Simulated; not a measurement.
# Se4CrTa2, a composed functional: a self-consistent calculation at fixed positions

Program: an electronic-structure code (development build), plane waves with its own PAW datasets. The cell is a known structure type with other elements put in, then strained and with its atoms displaced. It was generated, and needn't be a real material.

## Input

Lengths are in Å, energies in eV and positions fractional. Keys for the starting density, mixing and convergence are left out.

```yaml
crystal:
  lattice:
    - [-0.022282, 3.490699, -0.00337]
    - [4.188719, -1.776109, 5.565322]
    - [3.062845, -0.014145, -5.467071]
  atoms:
    - { symbol: Se, position: [0.639656, 0.292643, 0.980356] }
    - { symbol: Se, position: [0.340641, 0.718377, 0.004202] }
    - { symbol: Cr, position: [0.005229, 0.005803, 0.995067] }
    - { symbol: Se, position: [0.894339, 0.782481, 0.535108] }
    - { symbol: Se, position: [0.093495, 0.218672, 0.430507] }
    - { symbol: Ta, position: [0.285556, 0.504705, 0.333586] }
    - { symbol: Ta, position: [0.735202, 0.473857, 0.673982] }
kpoints:
  mp_grid: { grid: [5, 3, 3], shift: [0.5, 0.0, 0.5] }
magnetization:
  spin_polarized: false
scf:
  occupations: { method: gaussian, width: 0.0103 }
  lower_state_search: "off"
hamiltonian:
  pseudopotentials: { kind: paw }
  xc: { exchange: { b88: 0.48, rpw86: 0.52 }, correlation: lda }
basis:
  ecutwfc: 420
```

## Result

- Free energy: -45684.6386 eV per cell, -6526.3769 eV per atom (its zero depends on the PAW datasets)
- Energy extrapolated to zero smearing: -45684.6382 eV per cell
- Valence electrons: 104
- k-points at the start of the run: 23
- Spin: not polarised

Electrons near each atom are the smooth valence density's integral over a sphere (radii in Å: Se 1.40, Cr 1.40, Ta 1.40). The spheres may overlap, only waves up to 11 Å⁻¹ are summed, and the values aren't ionic charges.

| Atom | Electrons |
|---|---|
| Se 1 | 15.22 |
| Se 2 | 15.18 |
| Cr 3 | 13.16 |
| Se 4 | 15.33 |
| Se 5 | 15.56 |
| Ta 6 | 11.53 |
| Ta 7 | 11.42 |

Long-wave Fourier components of the smooth valence density, as its integral over the cell times exp(-iG·r), in electrons:

| h k l | d, Å | Re | Im |
|---|---|---|---|
| 0 1 0 | 6.364 | -10.0 | -1.69 |
| 0 0 1 | 5.732 | 3.65 | -0.90 |
| 0 1 -1 | 5.507 | 15.4 | 0.24 |
| 0 1 1 | 3.597 | 3.50 | -0.99 |
| 0 2 -1 | 3.432 | 8.71 | -2.13 |
| 1 -1 0 | 3.376 | 13.1 | -0.82 |
| 1 0 0 | 3.356 | 12.8 | -0.34 |
| 0 2 0 | 3.182 | -17.6 | 2.70 |
| 0 1 -2 | 3.129 | -0.13 | 3.29 |
| 1 0 -1 | 3.054 | -2.25 | -0.40 |
| 1 -1 1 | 3.043 | -2.65 | -4.93 |
| 0 0 2 | 2.866 | 39.8 | 6.52 |
| 1 -1 -1 | 2.791 | -35.6 | 1.52 |
| 1 0 1 | 2.761 | -33.3 | -3.55 |

This state isn't known to be the ground state.
